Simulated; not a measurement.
# PbCsCl3, Hartree-Fock: a self-consistent calculation at fixed positions

Program: an electronic-structure code (development build), plane waves with its own PAW datasets. The cell is a known structure type with other elements put in, at an estimated volume. It was generated, and needn't be a real material.

## Input

Lengths are in Å, energies in eV and positions fractional. Keys for the starting density, mixing and convergence are left out.

```yaml
crystal:
  lattice:
    - [5.458733, 0.0, 0.0]
    - [0.0, 5.458733, 0.0]
    - [0.0, 0.0, 5.458733]
  atoms:
    - { symbol: Pb, position: [0.5, 0.5, 0.5] }
    - { symbol: Cs, position: [0.0, 0.0, 0.0] }
    - { symbol: Cl, position: [0.0, 0.5, 0.5] }
    - { symbol: Cl, position: [0.5, 0.0, 0.5] }
    - { symbol: Cl, position: [0.5, 0.5, 0.0] }
kpoints:
  mp_grid: { grid: [2, 2, 2], shift: [0, 0, 0] }
magnetization:
  spin_polarized: false
scf:
  occupations: { method: fermi_dirac }
hamiltonian:
  pseudopotentials: { kind: paw }
  xc: hf
basis:
  ecutwfc: 420
```

## Result

The hybrid ran on the mesh above. Its free energy and density were then corrected to a 4×4×4 mesh, by adding the change that a PBE run showed between the two meshes.

- Free energy: -20580.3651 eV per cell, -4116.0730 eV per atom (its zero depends on the PAW datasets)
- Valence electrons: 44
- k-points at the start of the run: 4
- Spin: not polarised

Electrons near each atom are the smooth valence density's integral over a sphere (radii in Å: Pb 1.40, Cs 1.40, Cl 1.28). The spheres may overlap, only waves up to 11 Å⁻¹ are summed, and the values aren't ionic charges.

| Atom | Electrons |
|---|---|
| Pb 1 | 11.85 |
| Cs 2 | 6.65 |
| Cl 3 | 6.30 |
| Cl 4 | 6.30 |
| Cl 5 | 6.30 |

Long-wave Fourier components of the smooth valence density, as its integral over the cell times exp(-iG·r), in electrons:

| h k l | d, Å | Re | Im |
|---|---|---|---|
| 0 0 1 | 5.459 | -10.7 | 0.00 |
| 0 1 0 | 5.459 | -10.7 | 0.00 |
| 1 0 0 | 5.459 | -10.7 | 0.00 |
| 0 1 1 | 3.860 | 8.84 | 0.00 |
| 0 1 -1 | 3.860 | 8.84 | 0.00 |
| 1 0 1 | 3.860 | 8.84 | 0.00 |
| 1 0 -1 | 3.860 | 8.84 | 0.00 |
| 1 1 0 | 3.860 | 8.84 | 0.00 |
| 1 -1 0 | 3.860 | 8.84 | 0.00 |
| 1 1 1 | 3.152 | 6.86 | 0.00 |
| 1 1 -1 | 3.152 | 6.86 | 0.00 |
| 1 -1 1 | 3.152 | 6.86 | 0.00 |
| 1 -1 -1 | 3.152 | 6.86 | 0.00 |
| 0 0 2 | 2.729 | 18.4 | 0.00 |

This state isn't known to be the ground state.
